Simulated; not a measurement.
# Pt2Dy, PBE: a self-consistent calculation at fixed positions

Program: an electronic-structure code (development build), plane waves with its own PAW datasets. The cell is a known structure type with other elements put in, then strained and with its atoms displaced. It was generated, and needn't be a real material.

## Input

Lengths are in Å, energies in eV and positions fractional. Keys for the starting density, mixing and convergence are left out.

```yaml
crystal:
  lattice:
    - [-0.02208, 4.105765, 0.001139]
    - [4.085626, -0.02208, -0.000904]
    - [2.032874, 2.040456, -4.956764]
  atoms:
    - { symbol: Pt, position: [0.69604, 0.277451, 0.516109] }
    - { symbol: Pt, position: [0.213682, 0.702885, 0.502106] }
    - { symbol: Dy, position: [0.007252, 0.987177, 0.003799] }
kpoints:
  mp_grid: { grid: [5, 5, 4], shift: [0.0, 0.5, 0.0] }
magnetization:
  spin_polarized: false
scf:
  occupations: { method: fermi_dirac }
  lower_state_search: "off"
hamiltonian:
  pseudopotentials: { kind: paw }
  xc: pbe
basis:
  ecutwfc: 420
```

## Result

- Free energy: -35649.0397 eV per cell, -11883.0132 eV per atom (its zero depends on the PAW datasets)
- Energy extrapolated to zero smearing: -35648.5988 eV per cell
- Valence electrons: 56
- k-points at the start of the run: 51
- Spin: not polarised

Electrons near each atom are the smooth valence density's integral over a sphere (radii in Å: Pt 1.40, Dy 1.40). The spheres may overlap, only waves up to 11 Å⁻¹ are summed, and the values aren't ionic charges.

| Atom | Electrons |
|---|---|
| Pt 1 | 16.80 |
| Pt 2 | 16.80 |
| Dy 3 | 17.76 |

Long-wave Fourier components of the smooth valence density, as its integral over the cell times exp(-iG·r), in electrons:

| h k l | d, Å | Re | Im |
|---|---|---|---|
| 0 0 1 | 4.957 | -13.4 | 1.32 |
| 1 0 0 | 3.794 | 13.1 | -1.06 |
| 1 0 1 | 3.792 | 14.8 | -0.94 |
| 0 1 1 | 3.778 | 21.6 | 0.85 |
| 0 1 0 | 3.777 | 8.48 | 0.80 |
| 1 -1 0 | 2.912 | -7.28 | -6.03 |
| 1 1 1 | 2.881 | -7.06 | -5.65 |
| 1 0 -1 | 2.575 | 13.0 | 0.38 |
| 1 0 2 | 2.574 | 11.8 | -0.94 |
| 0 1 2 | 2.570 | 5.43 | 0.68 |
| 0 1 -1 | 2.569 | 14.6 | 1.59 |
| 1 -1 -1 | 2.511 | 27.3 | 3.51 |
| 1 -1 1 | 2.510 | 28.0 | 1.17 |
| 1 1 0 | 2.491 | 27.3 | 6.27 |

This state isn't known to be the ground state.
